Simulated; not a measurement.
# AgCdSc2Rh2, r2SCAN: a self-consistent calculation at fixed positions

Program: an electronic-structure code (development build), plane waves with its own PAW datasets. The cell is a stack of two films. It was generated, and needn't be a real material.

## Input

Lengths are in Å, energies in eV and positions fractional. Keys for the starting density, mixing and convergence are left out.

```yaml
crystal:
  lattice:
    - [3.351613, 0.03106, 0.005817]
    - [0.03106, 3.328311, -0.085669]
    - [0.017403, -0.256306, 10.098401]
  atoms:
    - { symbol: Ag, position: [0.811312, 0.561623, 0.093995] }
    - { symbol: Cd, position: [0.229943, 0.036614, 0.266494] }
    - { symbol: Sc, position: [0.31062, 0.315497, 0.595541] }
    - { symbol: Sc, position: [0.300588, 0.328612, 0.909214] }
    - { symbol: Rh, position: [0.772787, 0.842326, 0.443566], spin: 1.0 }
    - { symbol: Rh, position: [0.81304, 0.781305, 0.755807], spin: 1.0 }
kpoints:
  mp_grid: { grid: [5, 5, 2], shift: [0.0, 0.0, 0.5] }
magnetization:
  spin_polarized: true
scf:
  occupations: { method: fermi_dirac }
hamiltonian:
  pseudopotentials: { kind: paw }
  xc: r2scan
basis:
  ecutwfc: 500
```

## Result

- Free energy: -32986.1178 eV per cell, -5497.6863 eV per atom (its zero depends on the PAW datasets)
- Energy extrapolated to zero smearing: -32986.0656 eV per cell
- Valence electrons: 95
- k-points at the start of the run: 25
- Spin: collinear, with every site's spin moment under 0.01 μB

Electrons near each atom are the smooth valence density's integral over a sphere (radii in Å: Ag 1.40, Cd 1.40, Sc 1.40, Rh 1.40). The spheres may overlap, only waves up to 11 Å⁻¹ are summed, and the values aren't ionic charges.

| Atom | Electrons |
|---|---|
| Ag 1 | 18.18 |
| Cd 2 | 18.90 |
| Sc 3 | 9.60 |
| Sc 4 | 9.61 |
| Rh 5 | 16.28 |
| Rh 6 | 16.26 |

Long-wave Fourier components of the smooth valence density, as its integral over the cell times exp(-iG·r), in electrons:

| h k l | d, Å | Re | Im |
|---|---|---|---|
| 0 0 1 | 10.088 | -1.37 | -7.22 |
| 0 0 2 | 5.044 | -7.15 | -1.31 |
| 0 0 3 | 3.363 | -4.74 | -8.04 |
| 1 0 0 | 3.351 | 8.45 | 7.87 |
| 0 1 0 | 3.325 | 4.16 | 10.7 |
| 0 1 -1 | 3.207 | -16.2 | 6.11 |
| 1 0 1 | 3.184 | -3.83 | -1.90 |
| 1 0 -1 | 3.176 | 9.63 | 4.50 |
| 0 1 1 | 3.111 | -19.1 | -13.6 |
| 0 1 -2 | 2.844 | -14.6 | -19.5 |
| 1 0 2 | 2.797 | 1.44 | 8.48 |
| 1 0 -2 | 2.786 | -9.80 | 12.9 |
| 0 1 2 | 2.713 | -17.5 | 12.9 |
| 0 0 4 | 2.522 | 5.95 | -4.46 |

This state isn't known to be the ground state.
